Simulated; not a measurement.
# Os8Sc4, r2SCAN: a self-consistent calculation at fixed positions

Program: an electronic-structure code (development build), plane waves with its own PAW datasets. The cell is a known structure type with other elements put in, then strained and with its atoms displaced. It was generated, and needn't be a real material.

## Input

Lengths are in Å, energies in eV and positions fractional. Keys for the starting density, mixing and convergence are left out.

```yaml
crystal:
  lattice:
    - [5.290318, -0.024592, 0.085055]
    - [-2.666457, 4.708389, -0.032458]
    - [0.139753, 0.019105, 8.78613]
  atoms:
    - { symbol: Os, position: [0.829223, 0.668727, 0.248815] }
    - { symbol: Os, position: [0.161722, 0.831616, 0.751245] }
    - { symbol: Os, position: [0.332311, 0.166493, 0.252614] }
    - { symbol: Os, position: [0.164128, 0.32297, 0.755303] }
    - { symbol: Os, position: [0.837383, 0.174536, 0.253848] }
    - { symbol: Os, position: [0.660081, 0.833749, 0.754175] }
    - { symbol: Sc, position: [0.327498, 0.66127, 0.061876] }
    - { symbol: Sc, position: [0.673165, 0.346497, 0.556741] }
    - { symbol: Sc, position: [0.330864, 0.670489, 0.445174] }
    - { symbol: Sc, position: [0.668457, 0.33918, 0.951919] }
    - { symbol: Os, position: [0.991527, 0.992243, 0.991069] }
    - { symbol: Os, position: [0.999892, 0.004541, 0.499518] }
kpoints:
  mp_grid: { grid: [4, 4, 2], shift: [0.5, 0.0, 0.0] }
magnetization:
  spin_polarized: false
scf:
  occupations: { method: gaussian, width: 0.0253 }
  lower_state_search: "off"
hamiltonian:
  pseudopotentials: { kind: paw }
  xc: r2scan
basis:
  ecutwfc: 500
```

## Result

- Free energy: -99746.6740 eV per cell, -8312.2228 eV per atom (its zero depends on the PAW datasets)
- Energy extrapolated to zero smearing: -99746.6714 eV per cell
- Valence electrons: 172
- k-points at the start of the run: 16
- Spin: not polarised

Electrons near each atom are the smooth valence density's integral over a sphere (radii in Å: Os 1.40, Sc 1.40). The spheres may overlap, only waves up to 11 Å⁻¹ are summed, and the values aren't ionic charges.

| Atom | Electrons |
|---|---|
| Os 1 | 14.87 |
| Os 2 | 14.91 |
| Os 3 | 14.89 |
| Os 4 | 14.90 |
| Os 5 | 14.87 |
| Os 6 | 14.91 |
| Sc 7 | 9.41 |
| Sc 8 | 9.40 |
| Sc 9 | 9.40 |
| Sc 10 | 9.41 |
| Os 11 | 14.93 |
| Os 12 | 14.88 |

Long-wave Fourier components of the smooth valence density, as its integral over the cell times exp(-iG·r), in electrons:

| h k l | d, Å | Re | Im |
|---|---|---|---|
| 0 0 1 | 8.783 | 0.50 | 0.07 |
| 0 1 0 | 4.696 | 20.0 | 0.20 |
| 1 -1 0 | 4.626 | 21.3 | -0.09 |
| 1 0 0 | 4.590 | 21.4 | 0.67 |
| 0 0 2 | 4.391 | -23.5 | 2.62 |
| 0 1 1 | 4.149 | -11.5 | 2.40 |
| 1 -1 1 | 4.137 | -10.2 | 1.25 |
| 0 1 -1 | 4.133 | 10.7 | -0.86 |
| 1 0 1 | 4.119 | 10.7 | 1.41 |
| 1 -1 -1 | 4.050 | 11.0 | -1.14 |
| 1 0 -1 | 4.019 | -10.6 | -0.37 |
| 1 -1 2 | 3.227 | -1.86 | 1.39 |
| 1 0 2 | 3.222 | 0.26 | 2.71 |
| 0 1 2 | 3.215 | -0.47 | 2.95 |

This state isn't known to be the ground state.
